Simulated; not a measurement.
# Se4Rb2Fe2, a composed functional: a self-consistent calculation at fixed positions

Program: an electronic-structure code (development build), plane waves with its own PAW datasets. The cell is a known structure type with other elements put in, then strained and with its atoms displaced. It was generated, and needn't be a real material.

## Input

Lengths are in Å, energies in eV and positions fractional. Keys for the starting density, mixing and convergence are left out.

```yaml
crystal:
  lattice:
    - [0.036659, 5.795088, -0.057716]
    - [6.247986, -2.85757, 0.010016]
    - [3.532844, 0.088312, -6.767951]
  atoms:
    - { symbol: Se, position: [0.557176, 0.079423, 0.712852] }
    - { symbol: Se, position: [0.480398, 0.902374, 0.304154] }
    - { symbol: Rb, position: [0.162059, 0.369917, 0.371449] }
    - { symbol: Rb, position: [0.827005, 0.627593, 0.64826] }
    - { symbol: Fe, position: [0.274088, 0.004211, 0.992829] }
    - { symbol: Fe, position: [0.778379, 0.986276, 0.011565] }
    - { symbol: Se, position: [0.174179, 0.358523, 0.919038] }
    - { symbol: Se, position: [0.832795, 0.639509, 0.105056] }
kpoints:
  mp_grid: { grid: [4, 3, 3], shift: [0.5, 0.5, 0.0] }
magnetization:
  spin_polarized: false
scf:
  occupations: { method: fermi_dirac }
  lower_state_search: "off"
hamiltonian:
  pseudopotentials: { kind: paw }
  xc: { exchange: { b88: 0.75, pbe: 0.25 }, correlation: pbe }
basis:
  ecutwfc: 420
```

## Result

- Free energy: -37438.3185 eV per cell, -4679.7898 eV per atom (its zero depends on the PAW datasets)
- Energy extrapolated to zero smearing: -37438.1390 eV per cell
- Valence electrons: 114
- k-points at the start of the run: 18
- Spin: not polarised

Electrons near each atom are the smooth valence density's integral over a sphere (radii in Å: Se 1.40, Rb 1.40, Fe 1.40). The spheres may overlap, only waves up to 11 Å⁻¹ are summed, and the values aren't ionic charges.

| Atom | Electrons |
|---|---|
| Se 1 | 14.93 |
| Se 2 | 14.90 |
| Rb 3 | 7.47 |
| Rb 4 | 7.47 |
| Fe 5 | 15.36 |
| Fe 6 | 15.48 |
| Se 7 | 14.91 |
| Se 8 | 14.95 |

Long-wave Fourier components of the smooth valence density, as the integral over the cell of the density times exp(-iG·r), in electrons:

| h k l | d, Å | Re | Im |
|---|---|---|---|
| 0 0 1 | 6.756 | 36.2 | -1.24 |
| 0 1 1 | 5.814 | 32.0 | 0.75 |
| 0 1 0 | 5.546 | 25.0 | 2.03 |
| 1 0 0 | 5.140 | -6.67 | 3.04 |
| 1 -1 0 | 5.131 | -9.93 | 4.06 |
| 1 0 1 | 4.646 | 14.6 | -2.55 |
| 1 -1 -1 | 4.542 | 10.4 | 0.06 |
| 0 1 2 | 3.767 | 20.5 | -1.36 |
| 1 -1 1 | 3.745 | 17.8 | -3.55 |
| 1 0 -1 | 3.697 | 12.7 | -0.40 |
| 0 1 -1 | 3.552 | -6.07 | -2.07 |
| 1 1 1 | 3.402 | -24.7 | 3.07 |
| 0 0 2 | 3.378 | 11.7 | 0.28 |
| 1 -2 -1 | 3.356 | -24.7 | 1.73 |

This state isn't known to be the ground state. Spin polarisation was switched off, and a magnetic state may lie much lower.
